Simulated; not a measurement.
# Ce2Ag2Ge2, a composed functional: a self-consistent calculation at fixed positions

Program: an electronic-structure code (development build), plane waves with its own PAW datasets. The cell is a slab in vacuum. It was generated, and needn't be a real material.

## Input

Lengths are in Å, energies in eV and positions fractional. Keys for the starting density, mixing and convergence are left out.

```yaml
crystal:
  lattice:
    - [4.354325, 0.0, 0.0]
    - [0.014226, -7.31874, 0.0]
    - [0.0, 0.0, 19.58252229]
  atoms:
    - { symbol: Ce, position: [0.36698, 0.295919, 0.56593947] }
    - { symbol: Ce, position: [0.338747, 0.76589, 0.56213907] }
    - { symbol: Ag, position: [0.37704, 0.010806, 0.43406053] }
    - { symbol: Ag, position: [0.865986, 0.497196, 0.50768743] }
    - { symbol: Ge, position: [0.415408, 0.437187, 0.43630806] }
    - { symbol: Ge, position: [0.875236, 0.987615, 0.50296163] }
kpoints:
  mp_grid: { grid: [4, 3, 1], shift: [0.0, 0.5, 0.0] }
magnetization:
  spin_polarized: false
scf:
  occupations: { method: fermi_dirac }
  lower_state_search: standard
hamiltonian:
  pseudopotentials: { kind: paw }
  xc: { exchange: r2scan, correlation: pbe }
efield:
  axis: 3
  dipole_correction: true
  amplitude: -0.127
basis:
  ecutwfc: 500
```

## Result

- Free energy: -36985.1501 eV per cell, -6164.1917 eV per atom (its zero depends on the PAW datasets)
- Energy extrapolated to zero smearing: -36984.9334 eV per cell
- Valence electrons: 90
- k-points at the start of the run: 7
- Spin: not polarised

Electrons near each atom are the smooth valence density's integral over a sphere (radii in Å: Ce 1.40, Ag 1.40, Ge 1.40). The spheres may overlap, only waves up to 11 Å⁻¹ are summed, and the values aren't ionic charges.

| Atom | Electrons |
|---|---|
| Ce 1 | 9.38 |
| Ce 2 | 9.31 |
| Ag 3 | 18.06 |
| Ag 4 | 18.26 |
| Ge 5 | 12.83 |
| Ge 6 | 12.99 |

Long-wave Fourier components of the smooth valence density, as the integral over the cell of the density times exp(-iG·r), in electrons:

| h k l | d, Å | Re | Im |
|---|---|---|---|
| 0 0 1 | 19.582 | -84.1 | -2.70 |
| 0 0 2 | 9.791 | 68.3 | 5.32 |
| 0 1 0 | 7.319 | -1.06 | -5.13 |
| 0 1 1 | 6.856 | -1.02 | 0.86 |
| 0 1 -1 | 6.856 | 3.62 | 8.20 |
| 0 0 3 | 6.527 | -47.1 | -7.25 |
| 0 1 2 | 5.862 | 2.22 | 3.59 |
| 0 1 -2 | 5.862 | -6.25 | -9.43 |
| 0 0 4 | 4.896 | 25.8 | 7.71 |
| 0 1 3 | 4.872 | -2.31 | -7.22 |
| 0 1 -3 | 4.872 | 8.51 | 8.76 |
| 1 0 0 | 4.354 | -10.9 | -8.15 |
| 1 0 1 | 4.250 | 5.44 | 11.5 |
| 1 0 -1 | 4.250 | 11.5 | 0.16 |

This state isn't known to be the ground state. Spin polarisation was switched off, and a magnetic state may lie much lower.
